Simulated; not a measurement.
# Pr4Co4Al2C2, PBE: a self-consistent calculation at fixed positions

Program: an electronic-structure code (development build), plane waves with its own PAW datasets. The cell is strained, with displaced atoms. It was generated, and needn't be a real material.

## Input

Lengths are in Å, energies in eV and positions fractional. Keys for the starting density, mixing and convergence are left out.

```yaml
crystal:
  lattice:
    - [-1.901839, 3.159169, 4.413001]
    - [6.090046, 3.252255, 4.528162]
    - [1.970771, 3.123626, -4.356243]
  atoms:
    - { symbol: Pr, position: [0.844902, 0.34678, 0.813623] }
    - { symbol: Pr, position: [0.341408, 0.844592, 0.812704] }
    - { symbol: Pr, position: [0.660694, 0.149599, 0.188449] }
    - { symbol: Pr, position: [0.158149, 0.65211, 0.185376] }
    - { symbol: Co, position: [0.276385, 0.012766, 0.281255] }
    - { symbol: Co, position: [0.796501, 0.498563, 0.270778] }
    - { symbol: Co, position: [0.712426, 0.003359, 0.700708] }
    - { symbol: Co, position: [0.196376, 0.501857, 0.712889] }
    - { symbol: Al, position: [0.251736, 0.24878, 0.509037] }
    - { symbol: Al, position: [0.757419, 0.740249, 0.493198] }
    - { symbol: C, position: [0.982058, 0.005076, 0.988269] }
    - { symbol: C, position: [0.505155, 0.496059, 0.990443] }
kpoints:
  mp_grid: { grid: [4, 3, 4], shift: [0.5, 0.5, 0.5] }
magnetization:
  spin_polarized: false
scf:
  occupations: { method: fermi_dirac }
  lower_state_search: "off"
hamiltonian:
  pseudopotentials: { kind: paw }
  xc: pbe
basis:
  ecutwfc: 420
```

## Result

- Free energy: -49821.6942 eV per cell, -4151.8078 eV per atom (its zero depends on the PAW datasets)
- Energy extrapolated to zero smearing: -49820.7931 eV per cell
- Valence electrons: 134
- k-points at the start of the run: 24
- Spin: not polarised

Electrons near each atom are the smooth valence density's integral over a sphere (radii in Å: Pr 1.40, Co 1.39, Al 1.40, C 1.06). The spheres may overlap, only waves up to 11 Å⁻¹ are summed, and the values aren't ionic charges.

| Atom | Electrons |
|---|---|
| Pr 1 | 10.46 |
| Pr 2 | 10.44 |
| Pr 3 | 10.45 |
| Pr 4 | 10.43 |
| Co 5 | 16.99 |
| Co 6 | 17.15 |
| Co 7 | 17.18 |
| Co 8 | 17.13 |
| Al 9 | 2.38 |
| Al 10 | 2.35 |
| C 11 | 3.96 |
| C 12 | 3.94 |

Long-wave Fourier components of the smooth valence density, as its integral over the cell times exp(-iG·r), in electrons:

| h k l | d, Å | Re | Im |
|---|---|---|---|
| 0 1 0 | 7.355 | -0.17 | -1.62 |
| 1 1 0 | 5.160 | 1.08 | 0.18 |
| 0 0 1 | 5.074 | 4.55 | -0.24 |
| 0 1 1 | 4.764 | -3.18 | -0.03 |
| 1 0 0 | 4.704 | 3.65 | 0.45 |
| 1 0 -1 | 4.674 | -0.02 | 0.48 |
| 1 1 -1 | 4.412 | 43.8 | -3.25 |
| 1 2 0 | 3.867 | 1.09 | 1.23 |
| 0 1 -1 | 3.764 | -0.95 | 0.50 |
| 0 2 0 | 3.678 | 49.0 | -3.31 |
| 1 -1 -1 | 3.601 | 46.4 | 0.27 |
| 0 2 1 | 3.405 | -31.9 | 0.04 |
| 1 -1 0 | 3.337 | -32.0 | 0.01 |
| 1 2 -1 | 3.262 | 0.04 | -2.27 |

This state isn't known to be the ground state.
